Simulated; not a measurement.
# BeSe, HSE06: a self-consistent calculation at fixed positions

Program: an electronic-structure code (development build), plane waves with its own PAW datasets. The cell is strained, with displaced atoms. It was generated, and needn't be a real material.

## Input

Lengths are in Å, energies in eV and positions fractional. Keys for the starting density, mixing and convergence are left out.

```yaml
crystal:
  lattice:
    - [-0.020805, 2.49437, 2.529941]
    - [2.542613, -0.036229, 2.545365]
    - [2.524288, 2.491469, -0.017904]
  atoms:
    - { symbol: Be, position: [0.91969, 0.957075, 0.094309] }
    - { symbol: Se, position: [0.238461, 0.331137, 0.181629] }
kpoints:
  mp_grid: { grid: [4, 4, 4], shift: [0, 0, 0] }
magnetization:
  spin_polarized: false
scf:
  occupations: { method: fermi_dirac }
hamiltonian:
  pseudopotentials: { kind: paw }
  xc: hse06
basis:
  ecutwfc: 420
```

## Result

The hybrid ran on the mesh above. Its free energy and density were then corrected to a 6×6×6 mesh, by adding the change that a PBE run showed between the two meshes.

- Free energy: -5564.2525 eV per cell, -2782.1263 eV per atom (its zero depends on the PAW datasets)
- Valence electrons: 18
- k-points at the start of the run: 36
- Spin: not polarised

Electrons near each atom are the smooth valence density's integral over a sphere (radii in Å: Be 1.31, Se 1.40). The spheres may overlap, only waves up to 11 Å⁻¹ are summed, and the values aren't ionic charges.

| Atom | Electrons |
|---|---|
| Be 1 | 2.50 |
| Se 2 | 15.42 |

Long-wave Fourier components of the smooth valence density, as its integral over the cell times exp(-iG·r), in electrons:

| h k l | d, Å | Re | Im |
|---|---|---|---|
| 0 1 0 | 2.953 | -4.83 | -9.35 |
| 1 0 0 | 2.929 | 1.23 | -10.6 |
| 0 0 1 | 2.924 | 4.89 | -10.0 |
| 1 1 1 | 2.897 | 0.57 | 10.8 |
| 1 1 0 | 2.546 | -8.57 | 4.37 |
| 0 1 1 | 2.544 | -9.38 | 0.69 |
| 1 0 1 | 2.511 | -8.11 | -4.67 |
| 1 -1 0 | 1.801 | 5.63 | 3.74 |
| 1 0 -1 | 1.801 | 6.53 | -2.37 |
| 0 1 -1 | 1.800 | 4.10 | -5.55 |
| 1 2 1 | 1.799 | 5.94 | -3.42 |
| 2 1 1 | 1.776 | 6.79 | 0.44 |
| 1 1 2 | 1.773 | 6.31 | 2.77 |
| 1 2 0 | 1.541 | 4.64 | 3.34 |

This state isn't known to be the ground state.
